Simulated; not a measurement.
# Cd4Tl2Ag2, PBE: a self-consistent calculation at fixed positions

Program: an electronic-structure code (development build), plane waves with its own PAW datasets. The cell is a known structure type with other elements put in, at an estimated volume. It was generated, and needn't be a real material.

## Input

Lengths are in Å, energies in eV and positions fractional. Keys for the starting density, mixing and convergence are left out.

```yaml
crystal:
  lattice:
    - [-3.757138, 3.757138, 3.4508]
    - [3.757138, -3.757138, 3.4508]
    - [3.757138, 3.757138, -3.4508]
  atoms:
    - { symbol: Cd, position: [0.682, 0.182, 0.864] }
    - { symbol: Cd, position: [0.182, 0.318, 0.5] }
    - { symbol: Cd, position: [0.318, 0.818, 0.136] }
    - { symbol: Cd, position: [0.818, 0.682, 0.5] }
    - { symbol: Tl, position: [0.25, 0.25, 0.0] }
    - { symbol: Tl, position: [0.75, 0.75, 0.0] }
    - { symbol: Ag, position: [0.25, 0.75, 0.5] }
    - { symbol: Ag, position: [0.75, 0.25, 0.5] }
kpoints:
  mp_grid: { grid: [4, 4, 4], shift: [0.0, 0.0, 0.0] }
magnetization:
  spin_polarized: false
scf:
  occupations: { method: fermi_dirac }
  lower_state_search: "off"
hamiltonian:
  pseudopotentials: { kind: paw }
  xc: pbe
basis:
  ecutwfc: 420
```

## Result

- Free energy: -71085.1267 eV per cell, -8885.6408 eV per atom (its zero depends on the PAW datasets)
- Energy extrapolated to zero smearing: -71085.0705 eV per cell
- Valence electrons: 144
- k-points at the start of the run: 13
- Spin: not polarised

Electrons near each atom are the smooth valence density's integral over a sphere (radii in Å: Cd 1.40, Tl 1.40, Ag 1.40). The spheres may overlap, only waves up to 11 Å⁻¹ are summed, and the values aren't ionic charges.

| Atom | Electrons |
|---|---|
| Cd 1 | 18.75 |
| Cd 2 | 18.75 |
| Cd 3 | 18.75 |
| Cd 4 | 18.75 |
| Tl 5 | 11.26 |
| Tl 6 | 11.26 |
| Ag 7 | 18.17 |
| Ag 8 | 18.17 |

Long-wave Fourier components of the smooth valence density, as its integral over the cell times exp(-iG·r), in electrons:

| h k l | d, Å | Re | Im |
|---|---|---|---|
| 0 0 1 | 5.313 | -24.2 | 0.00 |
| 1 -1 0 | 5.313 | -24.2 | 0.00 |
| 1 -1 1 | 3.757 | 5.81 | 0.00 |
| 1 -1 -1 | 3.757 | 5.81 | 0.00 |
| 1 1 -1 | 3.451 | 15.0 | 0.00 |
| 0 1 1 | 3.021 | 37.1 | 0.00 |
| 0 1 -2 | 3.021 | -37.1 | 0.00 |
| 1 0 1 | 3.021 | -37.1 | 0.00 |
| 1 0 -2 | 3.021 | 37.1 | 0.00 |
| 1 -2 0 | 3.021 | -37.1 | 0.00 |
| 1 -2 1 | 3.021 | 37.1 | 0.00 |
| 2 -1 0 | 3.021 | 37.1 | 0.00 |
| 2 -1 -1 | 3.021 | -37.1 | 0.00 |
| 0 2 -1 | 2.894 | 2.25 | 0.00 |

This state isn't known to be the ground state.
